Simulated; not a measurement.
# Br3Ag3, r2SCAN: a self-consistent calculation at fixed positions

Program: an electronic-structure code (development build), plane waves with its own PAW datasets. The cell is a slab in vacuum. It was generated, and needn't be a real material.

## Input

Lengths are in Å, energies in eV and positions fractional. Keys for the starting density, mixing and convergence are left out.

```yaml
crystal:
  lattice:
    - [4.256923, 0.0, 0.0]
    - [-2.202263, -3.514002, 0.0]
    - [0.0, 0.0, 21.209809]
  atoms:
    - { symbol: Br, position: [0.255571, 0.794588, 0.119363] }
    - { symbol: Br, position: [0.926916, 0.163022, 0.276717] }
    - { symbol: Br, position: [0.559969, 0.481521, 0.438006] }
    - { symbol: Ag, position: [0.939833, 0.038312, 0.046009] }
    - { symbol: Ag, position: [0.593717, 0.444852, 0.195812] }
    - { symbol: Ag, position: [0.243522, 0.814147, 0.357902] }
kpoints:
  mp_grid: { grid: [5, 5, 1], shift: [0.0, 0.5, 0.0] }
magnetization:
  spin_polarized: false
scf:
  occupations: { method: fermi_dirac }
  lower_state_search: "off"
hamiltonian:
  pseudopotentials: { kind: paw }
  xc: r2scan
basis:
  ecutwfc: 500
```

## Result

- Free energy: -31191.1486 eV per cell, -5198.5248 eV per atom (its zero depends on the PAW datasets)
- Energy extrapolated to zero smearing: -31191.0991 eV per cell
- Valence electrons: 78
- k-points at the start of the run: 13
- Spin: not polarised

Electrons near each atom are the smooth valence density's integral over a sphere (radii in Å: Br 1.40, Ag 1.40). The spheres may overlap, only waves up to 11 Å⁻¹ are summed, and the values aren't ionic charges.

| Atom | Electrons |
|---|---|
| Br 1 | 6.11 |
| Br 2 | 6.07 |
| Br 3 | 5.96 |
| Ag 4 | 17.84 |
| Ag 5 | 17.84 |
| Ag 6 | 17.79 |

Long-wave Fourier components of the smooth valence density, as its integral over the cell times exp(-iG·r), in electrons:

| h k l | d, Å | Re | Im |
|---|---|---|---|
| 0 0 1 | 21.210 | 9.91 | -51.8 |
| 0 0 2 | 10.605 | -3.82 | -3.41 |
| 0 0 3 | 7.070 | 8.73 | -16.9 |
| 0 0 4 | 5.303 | -5.92 | -4.57 |
| 0 0 5 | 4.242 | 15.4 | -3.06 |
| 1 -1 0 | 3.675 | 7.23 | -8.29 |
| 1 -1 1 | 3.621 | 5.33 | 7.85 |
| 1 -1 -1 | 3.621 | 26.8 | 8.58 |
| 1 0 0 | 3.607 | 1.70 | -1.75 |
| 1 0 1 | 3.556 | 8.33 | 17.1 |
| 1 0 -1 | 3.556 | 13.2 | 7.14 |
| 0 0 6 | 3.535 | 7.08 | -28.2 |
| 0 1 0 | 3.514 | 5.16 | 4.71 |
| 1 -1 2 | 3.472 | 9.77 | -5.78 |

This state isn't known to be the ground state.
